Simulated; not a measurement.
# Si2Tb, PBE: a self-consistent calculation at fixed positions

Program: an electronic-structure code (development build), plane waves with its own PAW datasets. The cell is a known structure type with other elements put in, then strained and with its atoms displaced. It was generated, and needn't be a real material.

## Input

Lengths are in Å, energies in eV and positions fractional. Keys for the starting density, mixing and convergence are left out.

```yaml
crystal:
  lattice:
    - [2.05152, 3.492347, -0.023668]
    - [-2.090116, 3.514631, -0.018542]
    - [-0.004987, -0.02371, 4.062474]
  atoms:
    - { symbol: Si, position: [0.3475, 0.334557, 0.483023] }
    - { symbol: Si, position: [0.666987, 0.672188, 0.48928] }
    - { symbol: Tb, position: [0.001615, 0.998514, 0.010802] }
kpoints:
  mp_grid: { grid: [5, 5, 5], shift: [0.0, 0.5, 0.5] }
magnetization:
  spin_polarized: true
scf:
  occupations: { method: fermi_dirac }
hamiltonian:
  pseudopotentials: { kind: paw }
  xc: pbe
basis:
  ecutwfc: 420
```

## Result

- Free energy: -11217.0683 eV per cell, -3739.0228 eV per atom (its zero depends on the PAW datasets)
- Energy extrapolated to zero smearing: -11216.9633 eV per cell
- Valence electrons: 27
- k-points at the start of the run: 63
- Spin: collinear
- Total spin moment of the cell: about 5.7 μB

Electrons near each atom are the smooth valence density's integral over a sphere (radii in Å: Si 1.40, Tb 1.40). The spheres may overlap, only waves up to 11 Å⁻¹ are summed, and the values aren't ionic charges. The spin moments are the program's own, from other spheres that don't overlap.

| Atom | Electrons | Spin moment, μB |
|---|---|---|
| Si 1 | 3.58 | -0.03 |
| Si 2 | 3.58 | -0.03 |
| Tb 3 | 16.79 | 5.77 |

Long-wave Fourier components of the smooth valence density, as its integral over the cell times exp(-iG·r), in electrons:

| h k l | d, Å | Re | Im |
|---|---|---|---|
| 0 0 1 | 4.062 | 9.98 | -1.31 |
| 0 1 0 | 3.582 | 11.4 | 0.16 |
| 1 0 0 | 3.548 | 11.2 | -0.05 |
| 1 1 0 | 3.503 | 11.4 | 0.10 |
| 0 1 -1 | 2.692 | 11.2 | 0.73 |
| 1 0 -1 | 2.683 | 11.3 | 0.50 |
| 0 1 1 | 2.682 | 11.1 | -0.57 |
| 1 1 -1 | 2.669 | 11.0 | 0.60 |
| 1 0 1 | 2.662 | 11.1 | -0.78 |
| 1 1 1 | 2.638 | 10.9 | -0.70 |
| 1 -1 0 | 2.071 | 8.16 | -0.16 |
| 1 2 0 | 2.044 | 7.95 | 0.06 |
| 0 0 2 | 2.031 | 7.76 | -1.01 |
| 2 1 0 | 2.025 | 7.81 | -0.09 |

This state isn't known to be the ground state. An open f shell has many self-consistent states, and a run often ends in a higher one.
